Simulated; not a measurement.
# Rh8Sn8, PBE: a self-consistent calculation at fixed positions

Program: an electronic-structure code (development build), plane waves with its own PAW datasets. The cell is a slab in vacuum. It was generated, and needn't be a real material.

## Input

Lengths are in Å, energies in eV and positions fractional. Keys for the starting density, mixing and convergence are left out.

```yaml
crystal:
  lattice:
    - [5.221456, 0.0, 0.0]
    - [-0.022761, -7.34888, 0.0]
    - [0.0, 0.0, 23.60965585]
  atoms:
    - { symbol: Rh, position: [0.090731, 0.038418, 0.36002219] }
    - { symbol: Rh, position: [0.103367, 0.548287, 0.51934647] }
    - { symbol: Rh, position: [0.393551, 0.409076, 0.40400296] }
    - { symbol: Rh, position: [0.407665, 0.89029, 0.56022432] }
    - { symbol: Rh, position: [0.58918, 0.805829, 0.37292936] }
    - { symbol: Rh, position: [0.637914, 0.314458, 0.53077398] }
    - { symbol: Rh, position: [0.921105, 0.947708, 0.48646766] }
    - { symbol: Rh, position: [0.88626, 0.451858, 0.63937031] }
    - { symbol: Sn, position: [0.415005, 0.041067, 0.45248211] }
    - { symbol: Sn, position: [0.40754, 0.557358, 0.60669826] }
    - { symbol: Sn, position: [0.1112, 0.697728, 0.40780511] }
    - { symbol: Sn, position: [0.094241, 0.201687, 0.55844542] }
    - { symbol: Sn, position: [0.927999, 0.317442, 0.43814189] }
    - { symbol: Sn, position: [0.911095, 0.793081, 0.59572938] }
    - { symbol: Sn, position: [0.602492, 0.63177, 0.48576843] }
    - { symbol: Sn, position: [0.604795, 0.13466, 0.63997781] }
kpoints:
  mp_grid: { grid: [4, 3, 1], shift: [0.5, 0.5, 0.0] }
magnetization:
  spin_polarized: false
scf:
  occupations: { method: fermi_dirac }
  lower_state_search: "off"
hamiltonian:
  pseudopotentials: { kind: paw }
  xc: pbe
efield:
  axis: 3
  dipole_correction: true
basis:
  ecutwfc: 420
```

## Result

- Free energy: -99415.0589 eV per cell, -6213.4412 eV per atom (its zero depends on the PAW datasets)
- Energy extrapolated to zero smearing: -99414.8299 eV per cell
- Valence electrons: 248
- k-points at the start of the run: 6
- Spin: not polarised

Electrons near each atom are the smooth valence density's integral over a sphere (radii in Å: Rh 1.40, Sn 1.40). The spheres may overlap, only waves up to 11 Å⁻¹ are summed, and the values aren't ionic charges.

| Atom | Electrons |
|---|---|
| Rh 1 | 15.93 |
| Rh 2 | 16.38 |
| Rh 3 | 16.13 |
| Rh 4 | 16.27 |
| Rh 5 | 15.99 |
| Rh 6 | 16.35 |
| Rh 7 | 16.24 |
| Rh 8 | 16.10 |
| Sn 9 | 12.30 |
| Sn 10 | 12.35 |
| Sn 11 | 12.35 |
| Sn 12 | 12.37 |
| Sn 13 | 12.35 |
| Sn 14 | 12.30 |
| Sn 15 | 12.41 |
| Sn 16 | 12.15 |

Long-wave Fourier components of the smooth valence density, as the integral over the cell of the density times exp(-iG·r), in electrons:

| h k l | d, Å | Re | Im |
|---|---|---|---|
| 0 0 1 | 23.610 | -208 | 2.33 |
| 0 0 2 | 11.805 | 113 | -2.95 |
| 0 0 3 | 7.870 | -16.4 | 2.49 |
| 0 1 0 | 7.349 | -3.68 | 4.77 |
| 0 1 1 | 7.017 | 13.7 | -20.0 |
| 0 1 -1 | 7.017 | -4.78 | 11.0 |
| 0 1 2 | 6.239 | -15.4 | 20.7 |
| 0 1 -2 | 6.239 | 4.60 | -15.2 |
| 0 0 4 | 5.902 | -36.8 | -3.33 |
| 0 1 3 | 5.371 | 4.97 | -3.95 |
| 0 1 -3 | 5.371 | 2.54 | 6.66 |
| 1 0 0 | 5.221 | 2.88 | 0.69 |
| 1 0 1 | 5.098 | -18.5 | 0.36 |
| 1 0 -1 | 5.098 | 13.7 | 1.56 |

This state isn't known to be the ground state.
